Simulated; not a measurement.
# O6Ti2Hg2, PBE: a self-consistent calculation at fixed positions

Program: an electronic-structure code (development build), plane waves with its own PAW datasets. The cell matches entry 1528887 of the Crystallography Open Database, at 1.037 times its volume per atom.

## Input

Lengths are in Å, energies in eV and positions fractional. Keys for the starting density, mixing and convergence are left out.

```yaml
crystal:
  lattice:
    - [2.722124, 4.714857, 0.0]
    - [-2.722124, 4.714857, 0.0]
    - [-2.722124, 1.571615, 4.590445]
  atoms:
    - { symbol: O, position: [0.665, 0.085, 0.75] }
    - { symbol: O, position: [0.25, 0.915, 0.75] }
    - { symbol: O, position: [0.835, 0.5, 0.75] }
    - { symbol: O, position: [0.75, 0.085, 0.25] }
    - { symbol: O, position: [0.335, 0.915, 0.25] }
    - { symbol: O, position: [0.165, 0.5, 0.25] }
    - { symbol: Ti, position: [0.0, 0.0, 0.0] }
    - { symbol: Ti, position: [0.5, 0.0, 0.5] }
    - { symbol: Hg, position: [0.25, 0.5, 0.75] }
    - { symbol: Hg, position: [0.75, 0.5, 0.25] }
kpoints:
  mp_grid: { grid: [4, 5, 4], shift: [0.5, 0.0, 0.0] }
magnetization:
  spin_polarized: false
scf:
  occupations: { method: fermi_dirac }
  lower_state_search: "off"
hamiltonian:
  pseudopotentials: { kind: paw }
  xc: pbe
basis:
  ecutwfc: 420
```

## Result

- Free energy: -36034.4071 eV per cell, -3603.4407 eV per atom (its zero depends on the PAW datasets)
- Energy extrapolated to zero smearing: -36034.4071 eV per cell
- Valence electrons: 100
- k-points at the start of the run: 40
- Spin: not polarised

Electrons near each atom are the smooth valence density's integral over a sphere (radii in Å: O 0.95, Ti 1.40, Hg 1.40). The spheres may overlap, only waves up to 11 Å⁻¹ are summed, and the values aren't ionic charges.

| Atom | Electrons |
|---|---|
| O 1 | 5.66 |
| O 2 | 5.66 |
| O 3 | 5.66 |
| O 4 | 5.66 |
| O 5 | 5.66 |
| O 6 | 5.66 |
| Ti 7 | 11.60 |
| Ti 8 | 11.60 |
| Hg 9 | 18.46 |
| Hg 10 | 18.46 |

Long-wave Fourier components of the smooth valence density, as its integral over the cell times exp(-iG·r), in electrons:

| h k l | d, Å | Re | Im |
|---|---|---|---|
| 0 1 0 | 3.890 | -5.37 | 0.00 |
| 1 0 -1 | 3.890 | -5.37 | 0.00 |
| 1 1 1 | 3.890 | -5.37 | 0.00 |
| 0 1 2 | 2.780 | 30.6 | 0.00 |
| 1 0 1 | 2.780 | 30.6 | 0.00 |
| 1 1 -1 | 2.780 | 30.6 | 0.00 |
| 1 2 1 | 2.722 | 25.8 | 0.00 |
| 1 -1 -1 | 2.722 | 25.8 | 0.00 |
| 2 1 0 | 2.722 | 25.8 | 0.00 |
| 1 -1 0 | 2.341 | -13.8 | 0.00 |
| 1 -1 -2 | 2.341 | 13.8 | 0.00 |
| 1 2 0 | 2.341 | 13.8 | 0.00 |
| 1 2 2 | 2.341 | -13.8 | 0.00 |
| 2 1 1 | 2.341 | 13.8 | 0.00 |

This state isn't known to be the ground state.
